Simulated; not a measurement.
# Ru2O4, a composed functional: a self-consistent calculation at fixed positions

Program: an electronic-structure code (development build), plane waves with its own PAW datasets. The cell matches entry 1548818 of the Crystallography Open Database, at 1.001 times its volume per atom.

## Input

Lengths are in Å, energies in eV and positions fractional. Keys for the starting density, mixing and convergence are left out.

```yaml
crystal:
  lattice:
    - [4.49285624, 0.0, 0.0]
    - [0.0, 4.49285624, 0.0]
    - [0.0, 0.0, 3.10726134]
  atoms:
    - { symbol: Ru, position: [0.0, 0.0, 0.0] }
    - { symbol: Ru, position: [0.5, 0.5, 0.5] }
    - { symbol: O, position: [0.3058, 0.3058, 0.0] }
    - { symbol: O, position: [0.1942, 0.8058, 0.5] }
    - { symbol: O, position: [0.6942, 0.6942, 0.0] }
    - { symbol: O, position: [0.8058, 0.1942, 0.5] }
kpoints:
  mp_grid: { grid: [4, 4, 6], shift: [0.0, 0.0, 0.0] }
magnetization:
  spin_polarized: false
scf:
  occupations: { method: fermi_dirac, width: 0.1343 }
  lower_state_search: "off"
hamiltonian:
  pseudopotentials: { kind: paw }
  xc: { exchange: r2scan, correlation: pbe }
basis:
  ecutwfc: 500
```

## Result

- Free energy: -14051.7929 eV per cell, -2341.9655 eV per atom (its zero depends on the PAW datasets)
- Energy extrapolated to zero smearing: -14051.6953 eV per cell
- Valence electrons: 56
- k-points at the start of the run: 24
- Spin: not polarised

Electrons near each atom are the smooth valence density's integral over a sphere (radii in Å: Ru 1.40, O 0.95). The spheres may overlap, only waves up to 11 Å⁻¹ are summed, and the values aren't ionic charges.

| Atom | Electrons |
|---|---|
| Ru 1 | 15.81 |
| Ru 2 | 15.81 |
| O 3 | 5.78 |
| O 4 | 5.78 |
| O 5 | 5.78 |
| O 6 | 5.78 |

Long-wave Fourier components of the smooth valence density, as its integral over the cell times exp(-iG·r), in electrons:

| h k l | d, Å | Re | Im |
|---|---|---|---|
| 1 1 0 | 3.177 | 22.0 | 0.00 |
| 1 -1 0 | 3.177 | 22.0 | 0.00 |
| 0 1 1 | 2.556 | 10.7 | 0.00 |
| 0 1 -1 | 2.556 | 10.7 | 0.00 |
| 1 0 1 | 2.556 | 10.7 | 0.00 |
| 1 0 -1 | 2.556 | 10.7 | 0.00 |
| 0 2 0 | 2.246 | 3.23 | 0.00 |
| 2 0 0 | 2.246 | 3.23 | 0.00 |
| 1 1 1 | 2.221 | -12.0 | 0.00 |
| 1 1 -1 | 2.221 | -12.0 | 0.00 |
| 1 -1 1 | 2.221 | 12.0 | 0.00 |
| 1 -1 -1 | 2.221 | 12.0 | 0.00 |
| 1 2 0 | 2.009 | 7.45 | 0.00 |
| 1 -2 0 | 2.009 | -7.45 | 0.00 |

This state isn't known to be the ground state.
